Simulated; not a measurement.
# Fe2Cl4, PBE: a self-consistent calculation at fixed positions

Program: an electronic-structure code (development build), plane waves with its own PAW datasets. The cell is disordered. It was generated, and needn't be a real material.

## Input

Lengths are in Å, energies in eV and positions fractional. Keys for the starting density, mixing and convergence are left out.

```yaml
crystal:
  lattice:
    - [5.806621, 0.582736, 1.017971]
    - [-0.419978, 5.125119, -1.019933]
    - [-0.349109, -1.628627, 5.118702]
  atoms:
    - { symbol: Fe, position: [0.916031, 0.823936, 0.125921] }
    - { symbol: Fe, position: [0.425233, 0.626318, 0.909045] }
    - { symbol: Cl, position: [0.439241, 0.810263, 0.492588] }
    - { symbol: Cl, position: [0.645844, 0.1744, 0.969811] }
    - { symbol: Cl, position: [0.293974, 0.22189, 0.35304] }
    - { symbol: Cl, position: [0.878798, 0.500005, 0.449516] }
kpoints:
  mp_grid: { grid: [3, 4, 4], shift: [0.0, 0.0, 0.0] }
magnetization:
  spin_polarized: false
scf:
  occupations: { method: tetrahedron }
  lower_state_search: "off"
hamiltonian:
  pseudopotentials: { kind: paw }
  xc: pbe
basis:
  ecutwfc: 420
```

## Result

- Free energy: -13270.9665 eV per cell, -2211.8277 eV per atom (its zero depends on the PAW datasets)
- Valence electrons: 60
- k-points at the start of the run: 26
- Spin: not polarised

Electrons near each atom are the smooth valence density's integral over a sphere (radii in Å: Fe 1.40, Cl 1.28). The spheres may overlap, only waves up to 11 Å⁻¹ are summed, and the values aren't ionic charges.

| Atom | Electrons |
|---|---|
| Fe 1 | 14.68 |
| Fe 2 | 14.74 |
| Cl 3 | 6.06 |
| Cl 4 | 6.06 |
| Cl 5 | 6.05 |
| Cl 6 | 6.03 |

Long-wave Fourier components of the smooth valence density, as the integral over the cell of the density times exp(-iG·r), in electrons:

| h k l | d, Å | Re | Im |
|---|---|---|---|
| 1 0 0 | 5.908 | -6.74 | 1.59 |
| 0 0 1 | 4.723 | 12.6 | -7.40 |
| 0 1 0 | 4.611 | -3.39 | 16.8 |
| 0 1 -1 | 4.556 | 0.71 | 18.3 |
| 1 0 1 | 3.824 | 1.61 | -9.61 |
| 1 -1 1 | 3.696 | -3.54 | -2.91 |
| 1 1 0 | 3.671 | 5.39 | 5.39 |
| 1 -1 0 | 3.600 | 7.59 | 2.50 |
| 1 0 -1 | 3.567 | -6.90 | 18.0 |
| 1 1 -1 | 3.526 | 7.12 | 4.34 |
| 2 0 0 | 2.954 | 10.9 | 22.9 |
| 0 1 1 | 2.716 | 0.80 | 2.94 |
| 0 1 -2 | 2.683 | -9.37 | 16.4 |
| 0 2 -1 | 2.621 | -16.7 | -11.8 |

This state isn't known to be the ground state. Spin polarisation was switched off, and a magnetic state may lie much lower.
